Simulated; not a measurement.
# AgNMn3, r2SCAN: a self-consistent calculation at fixed positions

Program: an electronic-structure code (development build), plane waves with its own PAW datasets. The cell is a slab in vacuum. It was generated, and needn't be a real material.

## Input

Lengths are in Å, energies in eV and positions fractional. Keys for the starting density, mixing and convergence are left out.

```yaml
crystal:
  lattice:
    - [5.564964, 0.0, 0.0]
    - [-0.128823, 3.897037, 0.0]
    - [0.0, 0.0, 14.189875]
  atoms:
    - { symbol: Ag, position: [0.397699, 0.928458, 0.136472] }
    - { symbol: "N", position: [0.859641, 0.458877, 0.150254] }
    - { symbol: Mn, position: [0.901769, 0.986956, 0.149447] }
    - { symbol: Mn, position: [0.06386, 0.504015, 0.051292] }
    - { symbol: Mn, position: [0.604006, 0.537849, 0.043898] }
kpoints:
  mp_grid: { grid: [3, 5, 1], shift: [0.0, 0.5, 0.0] }
magnetization:
  spin_polarized: false
scf:
  occupations: { method: gaussian, width: 0.0247 }
  lower_state_search: "off"
hamiltonian:
  pseudopotentials: { kind: paw }
  xc: r2scan
basis:
  ecutwfc: 500
```

## Result

- Free energy: -19690.1453 eV per cell, -3938.0291 eV per atom (its zero depends on the PAW datasets)
- Energy extrapolated to zero smearing: -19690.1421 eV per cell
- Valence electrons: 69
- k-points at the start of the run: 8
- Spin: not polarised

Electrons near each atom are the smooth valence density's integral over a sphere (radii in Å: Ag 1.40, N 1.02, Mn 1.40). The spheres may overlap, only waves up to 11 Å⁻¹ are summed, and the values aren't ionic charges.

| Atom | Electrons |
|---|---|
| Ag 1 | 18.12 |
| N 2 | 4.92 |
| Mn 3 | 14.69 |
| Mn 4 | 14.63 |
| Mn 5 | 14.26 |

Long-wave Fourier components of the smooth valence density, as its integral over the cell times exp(-iG·r), in electrons:

| h k l | d, Å | Re | Im |
|---|---|---|---|
| 0 0 1 | 14.190 | 51.8 | -38.6 |
| 0 0 2 | 7.095 | 14.7 | -50.7 |
| 1 0 0 | 5.562 | 2.01 | 4.05 |
| 1 0 1 | 5.178 | 2.72 | 1.00 |
| 1 0 -1 | 5.178 | -1.09 | 4.76 |
| 0 0 3 | 4.730 | -13.8 | -34.0 |
| 1 0 2 | 4.377 | 0.40 | -0.77 |
| 1 0 -2 | 4.377 | -2.98 | 2.38 |
| 0 1 0 | 3.897 | -2.09 | 9.47 |
| 0 1 1 | 3.758 | -3.01 | -2.13 |
| 0 1 -1 | 3.758 | -14.1 | 16.2 |
| 1 0 3 | 3.603 | -1.89 | 0.72 |
| 1 0 -3 | 3.603 | -1.58 | -0.05 |
| 0 0 4 | 3.547 | -17.8 | -8.57 |

This state isn't known to be the ground state.
